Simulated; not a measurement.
# Si4Pu2, r2SCAN: a self-consistent calculation at fixed positions

Program: an electronic-structure code (development build), plane waves with its own PAW datasets. The cell is a known structure type with other elements put in, at an estimated volume. It was generated, and needn't be a real material.

## Input

Lengths are in Å, energies in eV and positions fractional. Keys for the starting density, mixing and convergence are left out.

```yaml
crystal:
  lattice:
    - [0.0, 4.19612804, 0.0]
    - [4.19612804, 0.0, 0.0]
    - [2.09806402, 2.09806402, -6.53813009]
  atoms:
    - { symbol: Si, position: [0.414, 0.414, 0.172] }
    - { symbol: Si, position: [0.164, 0.664, 0.672] }
    - { symbol: Si, position: [0.336, 0.836, 0.328] }
    - { symbol: Si, position: [0.586, 0.586, 0.828] }
    - { symbol: Pu, position: [0.0, 0.0, 0.0] }
    - { symbol: Pu, position: [0.75, 0.25, 0.5] }
kpoints:
  mp_grid: { grid: [5, 5, 3], shift: [0.5, 0.5, 0.0] }
magnetization:
  spin_polarized: false
scf:
  occupations: { method: fermi_dirac }
  lower_state_search: standard
hamiltonian:
  pseudopotentials: { kind: paw }
  xc: r2scan
basis:
  ecutwfc: 500
```

## Result

- Free energy: -32710.8770 eV per cell, -5451.8128 eV per atom (its zero depends on the PAW datasets)
- Energy extrapolated to zero smearing: -32710.7349 eV per cell
- Valence electrons: 48
- k-points at the start of the run: 24
- Spin: not polarised

Electrons near each atom are the smooth valence density's integral over a sphere (radii in Å: Si 1.40, Pu 1.40). The spheres may overlap, only waves up to 11 Å⁻¹ are summed, and the values aren't ionic charges.

| Atom | Electrons |
|---|---|
| Si 1 | 3.74 |
| Si 2 | 3.74 |
| Si 3 | 3.74 |
| Si 4 | 3.74 |
| Pu 5 | 13.23 |
| Pu 6 | 13.23 |

Long-wave Fourier components of the smooth valence density, as the integral over the cell of the density times exp(-iG·r), in electrons:

| h k l | d, Å | Re | Im |
|---|---|---|---|
| 0 1 0 | 3.995 | 6.68 | -6.68 |
| 0 1 1 | 3.995 | 6.68 | 6.68 |
| 1 0 0 | 3.995 | 6.68 | 6.68 |
| 1 0 1 | 3.995 | 6.68 | -6.68 |
| 0 0 2 | 3.269 | 13.2 | 0.00 |
| 0 1 2 | 3.023 | 7.50 | -7.50 |
| 0 1 -1 | 3.023 | 7.50 | 7.50 |
| 1 0 2 | 3.023 | 7.50 | 7.50 |
| 1 0 -1 | 3.023 | 7.50 | -7.50 |
| 1 1 0 | 2.702 | 14.1 | 0.00 |
| 1 1 2 | 2.702 | 14.1 | 0.00 |
| 1 -1 1 | 2.702 | 14.1 | 0.00 |
| 1 -1 -1 | 2.702 | 14.1 | 0.00 |
| 0 1 3 | 2.220 | 4.78 | 4.78 |

This state isn't known to be the ground state.
